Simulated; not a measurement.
# Eu2Cu6Sb5, a composed functional: a self-consistent calculation at fixed positions

Program: an electronic-structure code (development build), plane waves with its own PAW datasets. The cell is a known structure type with other elements put in, at an estimated volume. It was generated, and needn't be a real material.

## Input

Lengths are in Å, energies in eV and positions fractional. Keys for the starting density, mixing and convergence are left out.

```yaml
crystal:
  lattice:
    - [0.0, 4.422152, 0.0]
    - [4.422152, 0.0, 0.0]
    - [2.211076, 2.211076, -13.356646]
  atoms:
    - { symbol: Eu, position: [0.35104, 0.35104, 0.29792] }
    - { symbol: Eu, position: [0.64896, 0.64896, 0.70208] }
    - { symbol: Cu, position: [0.05232, 0.55232, 0.89536] }
    - { symbol: Cu, position: [0.55232, 0.05232, 0.89536] }
    - { symbol: Cu, position: [0.94768, 0.44768, 0.10464] }
    - { symbol: Cu, position: [0.44768, 0.94768, 0.10464] }
    - { symbol: Cu, position: [0.75, 0.25, 0.5] }
    - { symbol: Cu, position: [0.25, 0.75, 0.5] }
    - { symbol: Sb, position: [0.5, 0.5, 0.0] }
    - { symbol: Sb, position: [0.1057, 0.1057, 0.7886] }
    - { symbol: Sb, position: [0.8943, 0.8943, 0.2114] }
    - { symbol: Sb, position: [0.1971, 0.1971, 0.6058] }
    - { symbol: Sb, position: [0.8029, 0.8029, 0.3942] }
kpoints:
  mp_grid: { grid: [4, 4, 2], shift: [0.5, 0.5, 0.5] }
magnetization:
  spin_polarized: false
scf:
  occupations: { method: fermi_dirac }
  lower_state_search: "off"
hamiltonian:
  pseudopotentials: { kind: paw }
  xc: { exchange: { rpw86: 0.4, pbe: 0.6 }, correlation: pbe }
basis:
  ecutwfc: 420
```

## Result

- Free energy: -89913.2629 eV per cell, -6916.4048 eV per atom (its zero depends on the PAW datasets)
- Energy extrapolated to zero smearing: -89912.4794 eV per cell
- Valence electrons: 223
- k-points at the start of the run: 10
- Spin: not polarised

Electrons near each atom are the smooth valence density's integral over a sphere (radii in Å: Eu 1.40, Cu 1.40, Sb 1.40). The spheres may overlap, only waves up to 11 Å⁻¹ are summed, and the values aren't ionic charges.

| Atom | Electrons |
|---|---|
| Eu 1 | 14.75 |
| Eu 2 | 14.75 |
| Cu 3 | 18.58 |
| Cu 4 | 18.58 |
| Cu 5 | 18.58 |
| Cu 6 | 18.58 |
| Cu 7 | 18.58 |
| Cu 8 | 18.58 |
| Sb 9 | 13.41 |
| Sb 10 | 13.47 |
| Sb 11 | 13.47 |
| Sb 12 | 13.48 |
| Sb 13 | 13.48 |

Long-wave Fourier components of the smooth valence density, as its integral over the cell times exp(-iG·r), in electrons:

| h k l | d, Å | Re | Im |
|---|---|---|---|
| 0 0 1 | 13.357 | 10.8 | 0.00 |
| 0 0 2 | 6.678 | 25.7 | 0.00 |
| 0 0 3 | 4.452 | -33.9 | 0.00 |
| 0 1 0 | 4.363 | -0.90 | 0.00 |
| 0 1 1 | 4.363 | -0.90 | 0.00 |
| 1 0 0 | 4.363 | -0.90 | 0.00 |
| 1 0 1 | 4.363 | -0.90 | 0.00 |
| 0 1 2 | 3.961 | -15.4 | 0.00 |
| 0 1 -1 | 3.961 | -15.4 | 0.00 |
| 1 0 2 | 3.961 | -15.4 | 0.00 |
| 1 0 -1 | 3.961 | -15.4 | 0.00 |
| 0 1 3 | 3.407 | -8.82 | 0.00 |
| 0 1 -2 | 3.407 | -8.82 | 0.00 |
| 1 0 3 | 3.407 | -8.82 | 0.00 |

This state isn't known to be the ground state.
